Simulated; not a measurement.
# YB2Ru3, a composed functional: a self-consistent calculation at fixed positions

Program: an electronic-structure code (development build), plane waves with its own PAW datasets. The cell is a slab in vacuum. It was generated, and needn't be a real material.

## Input

Lengths are in Å, energies in eV and positions fractional. Keys for the starting density, mixing and convergence are left out.

```yaml
crystal:
  lattice:
    - [3.094523, 0.0, 0.0]
    - [0.039844, -5.675071, 0.0]
    - [0.0, 0.0, 21.10477842]
  atoms:
    - { symbol: "Y", position: [0.028148, 0.767805, 0.47678222] }
    - { symbol: B, position: [0.032078, 0.263516, 0.55745547] }
    - { symbol: B, position: [0.022847, 0.284239, 0.40275239] }
    - { symbol: Ru, position: [0.49114, 0.524979, 0.59724761] }
    - { symbol: Ru, position: [0.520717, 0.032121, 0.59194023] }
    - { symbol: Ru, position: [0.495405, 0.292174, 0.47433] }
kpoints:
  mp_grid: { grid: [6, 3, 1], shift: [0.0, 0.0, 0.0] }
magnetization:
  spin_polarized: false
scf:
  occupations: { method: fermi_dirac }
  lower_state_search: "off"
hamiltonian:
  pseudopotentials: { kind: paw }
  xc: { exchange: r2scan, correlation: pbe }
efield:
  axis: 3
  dipole_correction: true
basis:
  ecutwfc: 500
```

## Result

- Free energy: -21836.8138 eV per cell, -3639.4690 eV per atom (its zero depends on the PAW datasets)
- Energy extrapolated to zero smearing: -21836.6895 eV per cell
- Valence electrons: 65
- k-points at the start of the run: 10
- Spin: not polarised

Electrons near each atom are the smooth valence density's integral over a sphere (radii in Å: Y 1.40, B 1.15, Ru 1.40). The spheres may overlap, only waves up to 11 Å⁻¹ are summed, and the values aren't ionic charges.

| Atom | Electrons |
|---|---|
| Y 1 | 8.79 |
| B 2 | 2.92 |
| B 3 | 2.38 |
| Ru 4 | 14.88 |
| Ru 5 | 15.03 |
| Ru 6 | 15.22 |

Long-wave Fourier components of the smooth valence density, as the integral over the cell of the density times exp(-iG·r), in electrons:

| h k l | d, Å | Re | Im |
|---|---|---|---|
| 0 0 1 | 21.105 | -57.7 | 13.0 |
| 0 0 2 | 10.552 | 38.8 | -19.8 |
| 0 0 3 | 7.035 | -15.8 | 17.5 |
| 0 1 0 | 5.675 | -3.51 | -10.3 |
| 0 1 1 | 5.480 | 1.91 | 9.67 |
| 0 1 -1 | 5.480 | 4.22 | 9.19 |
| 0 0 4 | 5.276 | -3.04 | -6.95 |
| 0 1 2 | 4.998 | -0.07 | -8.04 |
| 0 1 -2 | 4.998 | -3.92 | -6.49 |
| 0 1 3 | 4.417 | -1.26 | 6.15 |
| 0 1 -3 | 4.417 | 3.08 | 2.86 |
| 0 0 5 | 4.221 | 12.6 | -7.49 |
| 0 1 4 | 3.864 | 1.67 | -4.60 |
| 0 1 -4 | 3.864 | -2.45 | 0.63 |

This state isn't known to be the ground state.
